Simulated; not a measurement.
# HfSn6Fe6, r2SCAN: a self-consistent calculation at fixed positions

Program: an electronic-structure code (development build), plane waves with its own PAW datasets. The cell is a known structure type with other elements put in, then strained and with its atoms displaced. It was generated, and needn't be a real material.

## Input

Lengths are in Å, energies in eV and positions fractional. Keys for the starting density, mixing and convergence are left out.

```yaml
crystal:
  lattice:
    - [2.74893, 4.550234, -0.004356]
    - [-2.77134, 4.563172, -0.038302]
    - [0.054397, -0.039467, 8.394514]
  atoms:
    - { symbol: Hf, position: [0.035815, 0.974643, 0.996326] }
    - { symbol: Sn, position: [0.335711, 0.306371, 0.502176] }
    - { symbol: Sn, position: [0.609736, 0.705491, 0.502437] }
    - { symbol: Sn, position: [0.358003, 0.30668, 0.006013] }
    - { symbol: Sn, position: [0.640612, 0.680151, 0.988794] }
    - { symbol: Sn, position: [0.018768, 0.014758, 0.333268] }
    - { symbol: Sn, position: [0.009252, 0.007104, 0.669402] }
    - { symbol: Fe, position: [0.480407, 0.504357, 0.266342] }
    - { symbol: Fe, position: [0.540235, 0.975925, 0.190927] }
    - { symbol: Fe, position: [0.012475, 0.489536, 0.234233] }
    - { symbol: Fe, position: [0.985657, 0.47163, 0.727657] }
    - { symbol: Fe, position: [0.48586, 0.995368, 0.754562] }
    - { symbol: Fe, position: [0.466944, 0.497653, 0.735744] }
kpoints:
  mp_grid: { grid: [4, 4, 2], shift: [0.0, 0.0, 0.0] }
magnetization:
  spin_polarized: false
scf:
  occupations: { method: fermi_dirac }
  lower_state_search: "off"
hamiltonian:
  pseudopotentials: { kind: paw }
  xc: r2scan
basis:
  ecutwfc: 500
```

## Result

- Free energy: -78871.8388 eV per cell, -6067.0645 eV per atom (its zero depends on the PAW datasets)
- Energy extrapolated to zero smearing: -78871.5279 eV per cell
- Valence electrons: 206
- k-points at the start of the run: 20
- Spin: not polarised

Electrons near each atom are the smooth valence density's integral over a sphere (radii in Å: Hf 1.40, Sn 1.40, Fe 1.40). The spheres may overlap, only waves up to 11 Å⁻¹ are summed, and the values aren't ionic charges.

| Atom | Electrons |
|---|---|
| Hf 1 | 23.89 |
| Sn 2 | 12.59 |
| Sn 3 | 12.55 |
| Sn 4 | 12.77 |
| Sn 5 | 12.79 |
| Sn 6 | 12.42 |
| Sn 7 | 12.53 |
| Fe 8 | 15.88 |
| Fe 9 | 16.25 |
| Fe 10 | 15.76 |
| Fe 11 | 15.88 |
| Fe 12 | 16.06 |
| Fe 13 | 15.95 |

Long-wave Fourier components of the smooth valence density, as its integral over the cell times exp(-iG·r), in electrons:

| h k l | d, Å | Re | Im |
|---|---|---|---|
| 0 0 1 | 8.394 | 14.1 | 2.44 |
| 0 1 0 | 4.731 | 0.24 | 1.13 |
| 1 0 0 | 4.712 | -12.0 | -11.4 |
| 1 1 0 | 4.556 | -5.85 | -6.07 |
| 0 0 2 | 4.197 | -24.4 | -13.2 |
| 0 1 -1 | 4.149 | 15.1 | 2.80 |
| 1 0 1 | 4.119 | 9.03 | -1.16 |
| 1 0 -1 | 4.098 | 5.15 | 0.75 |
| 0 1 1 | 4.094 | 19.0 | 5.92 |
| 1 1 -1 | 4.020 | -0.82 | 1.89 |
| 1 1 1 | 3.989 | 9.00 | 1.58 |
| 0 1 -2 | 3.164 | 23.7 | 5.58 |
| 1 0 2 | 3.143 | 8.52 | -0.58 |
| 1 0 -2 | 3.125 | 6.06 | -4.61 |

This state isn't known to be the ground state.
